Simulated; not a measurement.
# TeK2Br6, a composed functional: a self-consistent calculation at fixed positions

Program: an electronic-structure code (development build), plane waves with its own PAW datasets. The cell is a known structure type with other elements put in, then strained and with its atoms displaced. It was generated, and needn't be a real material.

## Input

Lengths are in Å, energies in eV and positions fractional. Keys for the starting density, mixing and convergence are left out.

```yaml
crystal:
  lattice:
    - [0.016055, 5.364592, 5.314524]
    - [5.526686, -0.063157, 5.393736]
    - [5.48677, 5.403888, -0.023241]
  atoms:
    - { symbol: Te, position: [0.989127, 0.003573, 0.008219] }
    - { symbol: K, position: [0.246799, 0.254771, 0.254543] }
    - { symbol: K, position: [0.75492, 0.744374, 0.744781] }
    - { symbol: Br, position: [0.749665, 0.244204, 0.252991] }
    - { symbol: Br, position: [0.243398, 0.752843, 0.242597] }
    - { symbol: Br, position: [0.249426, 0.759302, 0.749536] }
    - { symbol: Br, position: [0.755149, 0.248544, 0.750456] }
    - { symbol: Br, position: [0.246157, 0.243884, 0.747179] }
    - { symbol: Br, position: [0.755613, 0.748605, 0.247082] }
kpoints:
  mp_grid: { grid: [2, 2, 2], shift: [0, 0, 0] }
magnetization:
  spin_polarized: false
scf:
  occupations: { method: fermi_dirac, width: 0.0786 }
hamiltonian:
  pseudopotentials: { kind: paw }
  xc:
    exchange: hjs_pbesol
    correlation: pbesol
    exx: { coeff: 0.226, omega: 0.155 }
basis:
  ecutwfc: 420
```

## Result

The hybrid ran on the mesh above. Its free energy and density were then corrected to a 3×3×3 mesh, by adding the change that a PBEsol run showed between the two meshes.

- Free energy: -26479.4432 eV per cell, -2942.1604 eV per atom (its zero depends on the PAW datasets)
- Valence electrons: 76
- k-points at the start of the run: 8
- Spin: not polarised

Electrons near each atom are the smooth valence density's integral over a sphere (radii in Å: Te 1.40, K 1.40, Br 1.40). The spheres may overlap, only waves up to 11 Å⁻¹ are summed, and the values aren't ionic charges.

| Atom | Electrons |
|---|---|
| Te 1 | 13.84 |
| K 2 | 7.76 |
| K 3 | 7.76 |
| Br 4 | 6.06 |
| Br 5 | 6.07 |
| Br 6 | 6.04 |
| Br 7 | 6.07 |
| Br 8 | 6.07 |
| Br 9 | 6.08 |

Long-wave Fourier components of the smooth valence density, as its integral over the cell times exp(-iG·r), in electrons:

| h k l | d, Å | Re | Im |
|---|---|---|---|
| 0 1 0 | 6.336 | 14.0 | -0.29 |
| 0 0 1 | 6.275 | 13.3 | -0.62 |
| 1 1 1 | 6.237 | 15.6 | -0.03 |
| 1 0 0 | 6.213 | 14.7 | 0.86 |
| 0 1 1 | 5.498 | 9.56 | -0.18 |
| 1 0 1 | 5.415 | 9.51 | 0.06 |
| 1 1 0 | 5.365 | 9.41 | 0.35 |
| 1 -1 0 | 3.866 | 14.7 | 0.48 |
| 1 2 1 | 3.860 | 14.7 | -0.41 |
| 1 1 2 | 3.850 | 14.7 | -0.34 |
| 0 1 -1 | 3.848 | 14.7 | 0.47 |
| 1 0 -1 | 3.820 | 14.5 | 1.20 |
| 2 1 1 | 3.776 | 14.6 | 0.04 |
| 0 2 1 | 3.323 | 10.6 | -0.91 |

This state isn't known to be the ground state.
